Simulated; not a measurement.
# IrNb, a composed functional: a self-consistent calculation at fixed positions

Program: an electronic-structure code (development build), plane waves with its own PAW datasets. The cell is a known structure type with other elements put in, then strained and with its atoms displaced. It was generated, and needn't be a real material.

## Input

Lengths are in Å, energies in eV and positions fractional. Keys for the starting density, mixing and convergence are left out.

```yaml
crystal:
  lattice:
    - [3.124342, 0.025518, -0.02469]
    - [0.025518, 3.117696, 0.035142]
    - [-0.02469, 0.035142, 3.166904]
  atoms:
    - { symbol: Ir, position: [0.99414, 0.959132, 0.994441] }
    - { symbol: Nb, position: [0.505915, 0.563824, 0.546008] }
kpoints:
  mp_grid: { grid: [6, 6, 6], shift: [0.5, 0.5, 0.0] }
magnetization:
  spin_polarized: false
scf:
  occupations: { method: fermi_dirac }
  lower_state_search: "off"
hamiltonian:
  pseudopotentials: { kind: paw }
  xc: { exchange: r2scan, correlation: pbe }
basis:
  ecutwfc: 500
```

## Result

- Free energy: -16509.8397 eV per cell, -8254.9198 eV per atom (its zero depends on the PAW datasets)
- Energy extrapolated to zero smearing: -16509.8050 eV per cell
- Valence electrons: 30
- k-points at the start of the run: 108
- Spin: not polarised

Electrons near each atom are the smooth valence density's integral over a sphere (radii in Å: Ir 1.40, Nb 1.40). The spheres may overlap, only waves up to 11 Å⁻¹ are summed, and the values aren't ionic charges.

| Atom | Electrons |
|---|---|
| Ir 1 | 16.41 |
| Nb 2 | 11.76 |

Long-wave Fourier components of the smooth valence density, as its integral over the cell times exp(-iG·r), in electrons:

| h k l | d, Å | Re | Im |
|---|---|---|---|
| 0 0 1 | 3.166 | 3.60 | 2.47 |
| 1 0 0 | 3.124 | 3.30 | 0.66 |
| 0 1 0 | 3.117 | 3.54 | 5.50 |
| 0 1 1 | 2.247 | 10.1 | -0.87 |
| 1 0 -1 | 2.242 | 11.3 | 1.14 |
| 1 1 0 | 2.225 | 10.6 | 0.10 |
| 1 0 1 | 2.206 | 10.9 | -0.92 |
| 0 1 -1 | 2.196 | 10.9 | 0.99 |
| 1 -1 0 | 2.188 | 10.5 | 0.08 |
| 1 1 1 | 1.824 | 2.13 | 3.54 |
| 1 -1 -1 | 1.823 | 2.08 | -3.03 |
| 1 1 -1 | 1.816 | 1.49 | 1.62 |
| 1 -1 1 | 1.778 | 1.47 | -1.01 |
| 0 0 2 | 1.583 | 5.07 | -0.88 |

This state isn't known to be the ground state.
